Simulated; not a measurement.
# Fe2, PBE: a self-consistent calculation at fixed positions

Program: an electronic-structure code (development build), plane waves with its own PAW datasets. The cell is a known structure type with other elements put in, at an estimated volume. It was generated, and needn't be a real material.

## Input

Lengths are in Å, energies in eV and positions fractional. Keys for the starting density, mixing and convergence are left out.

```yaml
crystal:
  lattice:
    - [2.91699997, 0.0, 0.0]
    - [0.0, 2.91699997, 0.0]
    - [0.0, 0.0, 2.91699997]
  atoms:
    - { symbol: Fe, position: [0.0, 0.0, 0.0], spin: 3.45, spin_axis: [0.0, 0.0, 1.0] }
    - { symbol: Fe, position: [0.5, 0.5, 0.5], spin: 3.45, spin_axis: [0.86603, 0.0, -0.5] }
kpoints:
  mp_grid: { grid: [6, 6, 6], shift: [0.0, 0.0, 0.0] }
magnetization:
  noncollinear: true
  spin_orbit: false
scf:
  occupations: { method: fermi_dirac }
hamiltonian:
  pseudopotentials: { kind: paw }
  xc: pbe
basis:
  ecutwfc: 420
```

## Result

The moments were held by a constraint that the input above leaves out: spin_locking {"lock_directions": true}.

- Free energy: -8960.3169 eV per cell, -4480.1585 eV per atom (its zero depends on the PAW datasets)
- Energy extrapolated to zero smearing: -8960.2513 eV per cell
- Valence electrons: 32
- k-points at the start of the run: 20
- Spin: spinor wavefunctions
- Total spin moment of the cell: about (1.9, 0.0, 1.1) μB

Electrons near each atom are the smooth valence density's integral over a sphere (radii in Å: Fe 1.40). The spheres may overlap, only waves up to 11 Å⁻¹ are summed, and the values aren't ionic charges. The spin moments are the program's own, under a smooth weight round each atom that overlaps its neighbours', so an atom can show some of a neighbour's spin and they needn't add up to the total.

| Atom | Electrons | Spin moment (x, y, z), μB |
|---|---|---|
| Fe 1 | 15.82 | 0.02, 0.00, 2.16 |
| Fe 2 | 15.82 | 1.88, 0.00, -1.06 |

Long-wave Fourier components of the smooth valence density, as its integral over the cell times exp(-iG·r), in electrons:

| h k l | d, Å | Re | Im |
|---|---|---|---|
| 0 1 1 | 2.063 | 17.2 | 0.00 |
| 0 1 -1 | 2.063 | 17.2 | 0.00 |
| 1 0 1 | 2.063 | 17.2 | 0.00 |
| 1 0 -1 | 2.063 | 17.2 | 0.00 |
| 1 1 0 | 2.063 | 17.2 | 0.00 |
| 1 -1 0 | 2.063 | 17.2 | 0.00 |
| 0 0 2 | 1.458 | 11.4 | 0.00 |
| 0 2 0 | 1.458 | 11.4 | 0.00 |
| 2 0 0 | 1.458 | 11.4 | 0.00 |
| 1 1 2 | 1.191 | 7.83 | 0.00 |
| 1 1 -2 | 1.191 | 7.83 | 0.00 |
| 1 2 1 | 1.191 | 7.83 | 0.00 |
| 1 2 -1 | 1.191 | 7.83 | 0.00 |
| 1 -2 1 | 1.191 | 7.83 | 0.00 |
